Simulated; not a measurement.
# O2Sb4Ba4Mn4, PBE +U: a self-consistent calculation at fixed positions

Program: an electronic-structure code (development build), plane waves with its own PAW datasets. The cell is strained, with displaced atoms. It was generated, and needn't be a real material.

## Input

Lengths are in Å, energies in eV and positions fractional. Keys for the starting density, mixing and convergence are left out.

```yaml
crystal:
  lattice:
    - [4.908269, 0.060341, 0.171206]
    - [-2.401877, 4.011392, 0.046437]
    - [0.728442, 0.648709, 20.21215]
  atoms:
    - { symbol: O, position: [0.384052, 0.657452, 0.742446] }
    - { symbol: O, position: [0.659016, 0.300172, 0.251164] }
    - { symbol: Sb, position: [0.333632, 0.656751, 0.391985] }
    - { symbol: Sb, position: [0.693963, 0.33246, 0.891838] }
    - { symbol: Sb, position: [0.301953, 0.641692, 0.120214] }
    - { symbol: Sb, position: [0.699903, 0.411704, 0.623639] }
    - { symbol: Ba, position: [0.013661, 0.074036, 0.243006] }
    - { symbol: Ba, position: [0.031529, 0.065038, 0.74507] }
    - { symbol: Ba, position: [0.913063, 0.938683, 0.005082] }
    - { symbol: Ba, position: [0.937127, 0.00015, 0.484172] }
    - { symbol: Mn, position: [0.314223, 0.716133, 0.646165] }
    - { symbol: Mn, position: [0.598354, 0.29706, 0.154769] }
    - { symbol: Mn, position: [0.344837, 0.684234, 0.844017] }
    - { symbol: Mn, position: [0.683768, 0.287838, 0.349573] }
kpoints:
  mp_grid: { grid: [4, 5, 1], shift: [0.0, 0.5, 0.5] }
magnetization:
  spin_polarized: true
scf:
  occupations: { method: fermi_dirac }
hamiltonian:
  pseudopotentials: { kind: paw }
  xc: pbe
  hubbard:
    projectors: all-electron-ortho-atomic
    sites: [{ species: Mn, l: d, u_eff: 6.08 }]
basis:
  ecutwfc: 420
```

## Result

- Free energy: -66468.1364 eV per cell, -4747.7240 eV per atom (its zero depends on the PAW datasets)
- Energy extrapolated to zero smearing: -66468.1270 eV per cell
- Valence electrons: 172
- k-points at the start of the run: 11
- Spin: collinear
- Total spin moment of the cell: about 0.0 μB

Electrons near each atom are the smooth valence density's integral over a sphere (radii in Å: O 0.95, Sb 1.40, Ba 1.40, Mn 1.40). The spheres may overlap, only waves up to 11 Å⁻¹ are summed, and the values aren't ionic charges. The spin moments are the program's own, from other spheres that don't overlap.

| Atom | Electrons | Spin moment, μB |
|---|---|---|
| O 1 | 5.68 | 0.01 |
| O 2 | 5.70 | 0.01 |
| Sb 3 | 13.29 | 0.04 |
| Sb 4 | 13.20 | 0.05 |
| Sb 5 | 13.29 | -0.04 |
| Sb 6 | 13.24 | -0.05 |
| Ba 7 | 7.45 | 0.01 |
| Ba 8 | 7.44 | 0.00 |
| Ba 9 | 7.35 | 0.00 |
| Ba 10 | 7.38 | 0.00 |
| Mn 11 | 14.01 | 4.00 |
| Mn 12 | 14.07 | 3.94 |
| Mn 13 | 13.89 | -4.06 |
| Mn 14 | 14.02 | -3.96 |

Long-wave Fourier components of the smooth valence density, as its integral over the cell times exp(-iG·r), in electrons:

| h k l | d, Å | Re | Im |
|---|---|---|---|
| 0 0 1 | 20.144 | -1.03 | -1.17 |
| 0 0 2 | 10.072 | -23.8 | -1.56 |
| 0 0 3 | 6.715 | 0.55 | -2.78 |
| 0 0 4 | 5.036 | -50.3 | 11.3 |
| 1 0 0 | 4.228 | -29.1 | 2.20 |
| 1 0 1 | 4.218 | 10.5 | 1.97 |
| 1 -1 0 | 4.147 | -33.8 | 5.73 |
| 1 -1 1 | 4.083 | -9.50 | -1.06 |
| 1 0 -1 | 4.062 | -15.4 | -2.11 |
| 1 -1 -1 | 4.041 | 13.7 | -2.62 |
| 1 0 2 | 4.035 | 5.24 | 6.47 |
| 0 1 0 | 4.035 | -26.3 | -1.14 |
| 0 0 5 | 4.029 | 3.98 | -4.13 |
| 0 1 1 | 4.005 | -24.1 | -7.15 |

This state isn't known to be the ground state.
